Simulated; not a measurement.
# Cl10Si2, PBEsol: a self-consistent calculation at fixed positions

Program: an electronic-structure code (development build), plane waves with its own PAW datasets. The cell is a known structure type with other elements put in, at an estimated volume. It was generated, and needn't be a real material.

## Input

Lengths are in Å, energies in eV and positions fractional. Keys for the starting density, mixing and convergence are left out.

```yaml
crystal:
  lattice:
    - [3.923184, 5.586969, 0.0]
    - [3.923184, -5.586969, 0.0]
    - [2.185612, 0.0, -7.934815]
  atoms:
    - { symbol: Cl, position: [0.2885, 0.7115, 0.75] }
    - { symbol: Cl, position: [0.7115, 0.2885, 0.25] }
    - { symbol: Cl, position: [0.3818, 0.2544, 0.6635] }
    - { symbol: Cl, position: [0.7456, 0.6182, 0.8365] }
    - { symbol: Cl, position: [0.6182, 0.7456, 0.3365] }
    - { symbol: Cl, position: [0.2544, 0.3818, 0.1635] }
    - { symbol: Cl, position: [0.1234, 0.8654, 0.4376] }
    - { symbol: Cl, position: [0.1346, 0.8766, 0.0624] }
    - { symbol: Cl, position: [0.8766, 0.1346, 0.5624] }
    - { symbol: Cl, position: [0.8654, 0.1234, 0.9376] }
    - { symbol: Si, position: [0.0717, 0.9283, 0.75] }
    - { symbol: Si, position: [0.9283, 0.0717, 0.25] }
kpoints:
  mp_grid: { grid: [3, 3, 3], shift: [0.5, 0.5, 0.0] }
magnetization:
  spin_polarized: false
scf:
  occupations: { method: fermi_dirac }
  lower_state_search: "off"
hamiltonian:
  pseudopotentials: { kind: paw }
  xc: pbesol
basis:
  ecutwfc: 420
```

## Result

- Free energy: -11854.3852 eV per cell, -987.8654 eV per atom (its zero depends on the PAW datasets)
- Energy extrapolated to zero smearing: -11854.1480 eV per cell
- Valence electrons: 78
- k-points at the start of the run: 10
- Spin: not polarised

Electrons near each atom are the smooth valence density's integral over a sphere (radii in Å: Cl 1.28, Si 1.40). The spheres may overlap, only waves up to 11 Å⁻¹ are summed, and the values aren't ionic charges.

| Atom | Electrons |
|---|---|
| Cl 1 | 6.00 |
| Cl 2 | 6.00 |
| Cl 3 | 6.02 |
| Cl 4 | 6.02 |
| Cl 5 | 6.02 |
| Cl 6 | 6.02 |
| Cl 7 | 6.02 |
| Cl 8 | 6.02 |
| Cl 9 | 6.02 |
| Cl 10 | 6.02 |
| Si 11 | 2.78 |
| Si 12 | 2.78 |

Long-wave Fourier components of the smooth valence density, as its integral over the cell times exp(-iG·r), in electrons:

| h k l | d, Å | Re | Im |
|---|---|---|---|
| 0 1 0 | 6.264 | 9.31 | 0.00 |
| 1 0 0 | 6.264 | 9.31 | 0.00 |
| 1 -1 0 | 5.587 | 7.61 | 0.00 |
| 0 1 1 | 5.545 | -7.37 | 0.00 |
| 1 0 1 | 5.545 | 7.37 | 0.00 |
| 1 -1 1 | 4.568 | 3.10 | 0.00 |
| 1 -1 -1 | 4.568 | -3.10 | 0.00 |
| 0 1 -1 | 4.463 | -0.15 | 0.00 |
| 1 0 -1 | 4.463 | 0.15 | 0.00 |
| 0 0 2 | 3.967 | -7.85 | 0.00 |
| 1 1 0 | 3.782 | 17.2 | 0.00 |
| 0 1 2 | 3.744 | -2.03 | 0.00 |
| 1 0 2 | 3.744 | -2.03 | 0.00 |
| 1 -2 0 | 3.342 | -8.52 | 0.00 |

This state isn't known to be the ground state.
